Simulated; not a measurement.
# PdMg, r2SCAN: a self-consistent calculation at fixed positions

Program: an electronic-structure code (development build), plane waves with its own PAW datasets. The cell is a known structure type with other elements put in, then strained and with its atoms displaced. It was generated, and needn't be a real material.

## Input

Lengths are in Å, energies in eV and positions fractional. Keys for the starting density, mixing and convergence are left out.

```yaml
crystal:
  lattice:
    - [3.118569, -0.000152, 0.000663]
    - [-0.000152, 3.137214, 0.002278]
    - [0.000663, 0.002278, 3.131476]
  atoms:
    - { symbol: Pd, position: [0.543055, 0.518806, 0.538211] }
    - { symbol: Mg, position: [0.000829, 0.89573, 0.048709] }
kpoints:
  mp_grid: { grid: [6, 6, 6], shift: [0.5, 0.0, 0.5] }
magnetization:
  spin_polarized: false
scf:
  occupations: { method: fermi_dirac, width: 0.062 }
  lower_state_search: "off"
hamiltonian:
  pseudopotentials: { kind: paw }
  xc: r2scan
basis:
  ecutwfc: 500
```

## Result

- Free energy: -8913.1903 eV per cell, -4456.5951 eV per atom (its zero depends on the PAW datasets)
- Energy extrapolated to zero smearing: -8913.1863 eV per cell
- Valence electrons: 28
- k-points at the start of the run: 108
- Spin: not polarised

Electrons near each atom are the smooth valence density's integral over a sphere (radii in Å: Pd 1.40, Mg 1.40). The spheres may overlap, only waves up to 11 Å⁻¹ are summed, and the values aren't ionic charges.

| Atom | Electrons |
|---|---|
| Pd 1 | 17.43 |
| Mg 2 | 9.42 |

Long-wave Fourier components of the smooth valence density, as its integral over the cell times exp(-iG·r), in electrons:

| h k l | d, Å | Re | Im |
|---|---|---|---|
| 0 1 0 | 3.137 | -6.25 | 5.92 |
| 0 0 1 | 3.131 | -4.83 | 0.69 |
| 1 0 0 | 3.119 | -4.38 | 3.21 |
| 0 1 1 | 2.218 | 13.7 | -0.91 |
| 0 1 -1 | 2.215 | 11.9 | 6.02 |
| 1 -1 0 | 2.212 | 13.2 | -5.02 |
| 1 1 0 | 2.212 | 12.7 | 0.45 |
| 1 0 1 | 2.210 | 13.2 | -6.02 |
| 1 0 -1 | 2.209 | 14.3 | 1.54 |
| 1 1 1 | 1.808 | 0.01 | 5.49 |
| 1 -1 -1 | 1.807 | -1.19 | -2.41 |
| 1 -1 1 | 1.806 | -2.72 | -2.03 |
| 1 1 -1 | 1.805 | -3.07 | 5.31 |
| 0 2 0 | 1.569 | 5.77 | 3.53 |

This state isn't known to be the ground state.
